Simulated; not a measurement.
# Au2Rb2Se2, r2SCAN: a self-consistent calculation at fixed positions

Program: an electronic-structure code (development build), plane waves with its own PAW datasets. The cell is a known structure type with other elements put in, at an estimated volume, with no exact symmetry. It was generated, and needn't be a real material.

## Input

Lengths are in Å, energies in eV and positions fractional. Keys for the starting density, mixing and convergence are left out.

```yaml
crystal:
  lattice:
    - [3.60570931, 4.21667365, 0.01846138]
    - [3.35214258, -4.01027873, -0.03274537]
    - [0.01420417, -0.0414477, -6.81631224]
  atoms:
    - { symbol: Au, position: [0.998762, 0.980331, 0.94987] }
    - { symbol: Au, position: [0.012247, 0.003433, 0.515309] }
    - { symbol: Rb, position: [0.384779, 0.646601, 0.762806] }
    - { symbol: Rb, position: [0.60262, 0.349091, 0.255009] }
    - { symbol: Se, position: [0.799279, 0.196137, 0.731665] }
    - { symbol: Se, position: [0.189791, 0.798565, 0.25496] }
kpoints:
  mp_grid: { grid: [4, 4, 3], shift: [0.0, 0.5, 0.0] }
magnetization:
  spin_polarized: false
scf:
  occupations: { method: gaussian, width: 0.1551 }
  lower_state_search: "off"
hamiltonian:
  pseudopotentials: { kind: paw }
  xc: r2scan
basis:
  ecutwfc: 500
```

## Result

- Free energy: -43843.6076 eV per cell, -7307.2679 eV per atom (its zero depends on the PAW datasets)
- Energy extrapolated to zero smearing: -43843.6076 eV per cell
- Valence electrons: 88
- k-points at the start of the run: 24
- Spin: not polarised

Electrons near each atom are the smooth valence density's integral over a sphere (radii in Å: Au 1.40, Rb 1.40, Se 1.40). The spheres may overlap, only waves up to 11 Å⁻¹ are summed, and the values aren't ionic charges.

| Atom | Electrons |
|---|---|
| Au 1 | 18.01 |
| Au 2 | 18.09 |
| Rb 3 | 7.46 |
| Rb 4 | 7.46 |
| Se 5 | 15.53 |
| Se 6 | 15.15 |

Long-wave Fourier components of the smooth valence density, as the integral over the cell of the density times exp(-iG·r), in electrons:

| h k l | d, Å | Re | Im |
|---|---|---|---|
| 0 0 1 | 6.816 | -2.57 | 6.81 |
| 1 0 0 | 5.471 | 31.6 | -1.25 |
| 0 1 0 | 5.154 | 32.9 | 1.70 |
| 1 0 -1 | 4.276 | 15.7 | -5.67 |
| 1 0 1 | 4.257 | -18.5 | 5.20 |
| 0 1 1 | 4.133 | 13.2 | 9.71 |
| 1 -1 0 | 4.108 | 7.95 | -2.86 |
| 0 1 -1 | 4.089 | -16.2 | -2.58 |
| 1 -1 -1 | 3.538 | 24.8 | -5.68 |
| 1 -1 1 | 3.499 | -23.2 | 4.11 |
| 1 1 0 | 3.474 | 59.0 | 2.12 |
| 0 0 2 | 3.408 | -9.75 | 4.30 |
| 1 1 1 | 3.101 | 0.27 | 7.40 |
| 1 1 -1 | 3.089 | -4.18 | -2.42 |

This state isn't known to be the ground state.
